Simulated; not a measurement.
# Hf2SnGe3, PBEsol with spin-orbit coupling: a self-consistent calculation at fixed positions

Program: an electronic-structure code (development build), plane waves with its own PAW datasets. The cell is a crystal's, with a point defect. It was generated, and needn't be a real material.

## Input

Lengths are in Å, energies in eV and positions fractional. Keys for the starting density, mixing and convergence are left out.

```yaml
crystal:
  lattice:
    - [3.927498, -0.005324, -0.027703]
    - [1.974218, -7.81639, 0.163134]
    - [0.027445, 0.089172, -3.931705]
  atoms:
    - { symbol: Hf, position: [0.114699, 0.78219, 0.72959] }
    - { symbol: Hf, position: [0.921794, 0.225117, 0.273137] }
    - { symbol: Sn, position: [0.735357, 0.510308, 0.750646] }
    - { symbol: Ge, position: [0.251029, 0.505662, 0.262195] }
    - { symbol: Ge, position: [0.491242, 0.11706, 0.711426] }
    - { symbol: Ge, position: [0.556624, 0.895326, 0.246255] }
kpoints:
  mp_grid: { grid: [5, 3, 5], shift: [0.5, 0.5, 0.5] }
magnetization:
  noncollinear: true
  spin_orbit: true
scf:
  occupations: { method: fermi_dirac }
hamiltonian:
  pseudopotentials: { kind: paw_fr }
  xc: pbesol
basis:
  ecutwfc: 420
```

## Result

- Free energy: -49947.2294 eV per cell, -8324.5382 eV per atom (its zero depends on the PAW datasets)
- Energy extrapolated to zero smearing: -49947.1965 eV per cell
- Valence electrons: 108
- k-points at the start of the run: 38
- Spin: spinor wavefunctions, with every site's spin moment under 0.01 μB

Electrons near each atom are the smooth valence density's integral over a sphere (radii in Å: Hf 1.40, Sn 1.40, Ge 1.40). The spheres may overlap, only waves up to 11 Å⁻¹ are summed, and the values aren't ionic charges.

| Atom | Electrons |
|---|---|
| Hf 1 | 23.92 |
| Hf 2 | 23.91 |
| Sn 3 | 12.52 |
| Ge 4 | 13.10 |
| Ge 5 | 13.05 |
| Ge 6 | 13.03 |

Long-wave Fourier components of the smooth valence density, as its integral over the cell times exp(-iG·r), in electrons:

| h k l | d, Å | Re | Im |
|---|---|---|---|
| 0 1 0 | 7.808 | 2.88 | 0.31 |
| 0 0 1 | 3.928 | -8.74 | -1.33 |
| 0 2 0 | 3.904 | -13.0 | -0.64 |
| 1 1 0 | 3.812 | 9.64 | 0.92 |
| 1 0 0 | 3.806 | 10.4 | -1.74 |
| 0 1 -1 | 3.575 | 22.5 | 0.86 |
| 0 1 1 | 3.447 | -25.5 | 3.55 |
| 1 2 0 | 3.140 | -27.8 | 3.52 |
| 1 -1 0 | 3.130 | -25.9 | 4.30 |
| 0 2 -1 | 2.834 | -3.53 | 5.04 |
| 1 0 1 | 2.768 | 3.62 | -1.83 |
| 1 1 1 | 2.739 | -15.9 | 3.26 |
| 1 1 -1 | 2.732 | 12.6 | -6.35 |
| 0 2 1 | 2.708 | 10.1 | -0.27 |

This state isn't known to be the ground state.
